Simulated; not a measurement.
# HfMg2Li2Ge2, PBEsol with spin-orbit coupling: a self-consistent calculation at fixed positions

Program: an electronic-structure code (development build), plane waves with its own PAW datasets. The cell is a known structure type with other elements put in, at an estimated volume. It was generated, and needn't be a real material.

## Input

Lengths are in Å, energies in eV and positions fractional. Keys for the starting density, mixing and convergence are left out.

```yaml
crystal:
  lattice:
    - [4.390754, 0.0, 0.0]
    - [-2.195377, 3.802505, 0.0]
    - [0.0, -2.535, 8.304339]
  atoms:
    - { symbol: Hf, position: [0.0, 0.0, 0.0] }
    - { symbol: Mg, position: [0.86435, 0.7287, 0.59305] }
    - { symbol: Mg, position: [0.13565, 0.2713, 0.40695] }
    - { symbol: Li, position: [0.4296, 0.8592, 0.2888] }
    - { symbol: Li, position: [0.5704, 0.1408, 0.7112] }
    - { symbol: Ge, position: [0.75706, 0.51412, 0.27118] }
    - { symbol: Ge, position: [0.24294, 0.48588, 0.72882] }
kpoints:
  mp_grid: { grid: [5, 5, 2], shift: [0.0, 0.0, 0.5] }
magnetization:
  noncollinear: true
  spin_orbit: true
scf:
  occupations: { method: fermi_dirac }
hamiltonian:
  pseudopotentials: { kind: paw_fr }
  xc: pbesol
basis:
  ecutwfc: 420
```

## Result

- Free energy: -28353.4676 eV per cell, -4050.4954 eV per atom (its zero depends on the PAW datasets)
- Energy extrapolated to zero smearing: -28353.4237 eV per cell
- Valence electrons: 80
- k-points at the start of the run: 15
- Spin: spinor wavefunctions, with every site's spin moment under 0.01 μB

Electrons near each atom are the smooth valence density's integral over a sphere (radii in Å: Hf 1.40, Mg 1.40, Li 1.40, Ge 1.40). The spheres may overlap, only waves up to 11 Å⁻¹ are summed, and the values aren't ionic charges.

| Atom | Electrons |
|---|---|
| Hf 1 | 23.47 |
| Mg 2 | 9.04 |
| Mg 3 | 9.04 |
| Li 4 | 2.99 |
| Li 5 | 2.99 |
| Ge 6 | 12.95 |
| Ge 7 | 12.95 |

Long-wave Fourier components of the smooth valence density, as its integral over the cell times exp(-iG·r), in electrons:

| h k l | d, Å | Re | Im |
|---|---|---|---|
| 0 0 1 | 8.304 | 3.87 | 0.00 |
| 0 0 2 | 4.152 | 0.84 | 0.00 |
| 0 1 -1 | 3.759 | 26.9 | 0.00 |
| 1 0 0 | 3.759 | 26.9 | 0.00 |
| 1 -1 0 | 3.759 | 26.9 | 0.00 |
| 0 1 0 | 3.637 | -1.56 | 0.00 |
| 1 0 -1 | 3.637 | -1.55 | 0.00 |
| 1 -1 1 | 3.637 | -1.55 | 0.00 |
| 0 1 -2 | 3.245 | 23.1 | 0.00 |
| 1 0 1 | 3.245 | 23.1 | 0.00 |
| 1 -1 -1 | 3.245 | 23.1 | 0.00 |
| 0 1 1 | 3.023 | 17.7 | 0.00 |
| 1 0 -2 | 3.023 | 17.7 | 0.00 |
| 1 -1 2 | 3.023 | 17.7 | 0.00 |

This state isn't known to be the ground state.
